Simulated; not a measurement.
# O6HfNa2H6, PBE: a self-consistent calculation at fixed positions

Program: an electronic-structure code (development build), plane waves with its own PAW datasets. The cell is strained, with displaced atoms. It was generated, and needn't be a real material.

## Input

Lengths are in Å, energies in eV and positions fractional. Keys for the starting density, mixing and convergence are left out.

```yaml
crystal:
  lattice:
    - [3.104135, 1.789832, 4.653667]
    - [-3.118348, 1.790145, 4.662558]
    - [-0.006835, -3.560804, 4.651098]
  atoms:
    - { symbol: O, position: [0.603034, 0.877785, 0.271392] }
    - { symbol: O, position: [0.280518, 0.59134, 0.877563] }
    - { symbol: O, position: [0.867331, 0.295886, 0.576994] }
    - { symbol: O, position: [0.414536, 0.125522, 0.717475] }
    - { symbol: O, position: [0.718812, 0.404764, 0.119639] }
    - { symbol: O, position: [0.149982, 0.711208, 0.40293] }
    - { symbol: Hf, position: [0.495878, 0.515606, 0.482666] }
    - { symbol: Na, position: [0.827412, 0.82209, 0.837656] }
    - { symbol: Na, position: [0.172379, 0.1651, 0.174855] }
    - { symbol: H, position: [0.654085, 0.933453, 0.354736] }
    - { symbol: H, position: [0.369131, 0.640391, 0.94628] }
    - { symbol: H, position: [0.929917, 0.371054, 0.653015] }
    - { symbol: H, position: [0.364966, 0.053698, 0.641391] }
    - { symbol: H, position: [0.644632, 0.362461, 0.042378] }
    - { symbol: H, position: [0.06873, 0.628031, 0.354879] }
kpoints:
  mp_grid: { grid: [4, 4, 4], shift: [0.5, 0.5, 0.0] }
magnetization:
  spin_polarized: false
scf:
  occupations: { method: fermi_dirac }
  lower_state_search: "off"
hamiltonian:
  pseudopotentials: { kind: paw }
  xc: pbe
basis:
  ecutwfc: 420
```

## Result

- Free energy: -22203.0090 eV per cell, -1480.2006 eV per atom (its zero depends on the PAW datasets)
- Energy extrapolated to zero smearing: -22203.0090 eV per cell
- Valence electrons: 86
- k-points at the start of the run: 32
- Spin: not polarised

Electrons near each atom are the smooth valence density's integral over a sphere (radii in Å: O 0.95, Hf 1.40, Na 1.40, H 0.66). The spheres may overlap, only waves up to 11 Å⁻¹ are summed, and the values aren't ionic charges.

| Atom | Electrons |
|---|---|
| O 1 | 5.93 |
| O 2 | 5.83 |
| O 3 | 5.82 |
| O 4 | 5.88 |
| O 5 | 5.91 |
| O 6 | 5.88 |
| Hf 7 | 24.08 |
| Na 8 | 8.31 |
| Na 9 | 8.31 |
| H 10 | 1.28 |
| H 11 | 1.06 |
| H 12 | 0.98 |
| H 13 | 1.18 |
| H 14 | 1.22 |
| H 15 | 0.97 |

Long-wave Fourier components of the smooth valence density, as its integral over the cell times exp(-iG·r), in electrons:

| h k l | d, Å | Re | Im |
|---|---|---|---|
| 0 1 0 | 5.027 | -19.1 | 2.29 |
| 1 0 0 | 5.018 | -19.3 | -0.34 |
| 0 0 1 | 4.992 | -17.5 | -3.15 |
| 1 1 1 | 4.656 | -33.4 | -0.79 |
| 0 1 1 | 4.264 | 15.7 | 0.44 |
| 1 0 1 | 4.254 | 15.0 | 2.84 |
| 1 1 0 | 4.253 | 15.2 | -1.57 |
| 1 -1 0 | 3.111 | 15.7 | 2.08 |
| 0 1 -1 | 3.095 | 17.1 | -2.02 |
| 1 0 -1 | 3.095 | 17.1 | -0.31 |
| 1 2 1 | 2.934 | 8.39 | -1.47 |
| 2 1 1 | 2.927 | 7.71 | 2.29 |
| 1 1 2 | 2.921 | 9.77 | 2.36 |
| 1 -1 -1 | 2.642 | -5.80 | -0.42 |

This state isn't known to be the ground state.
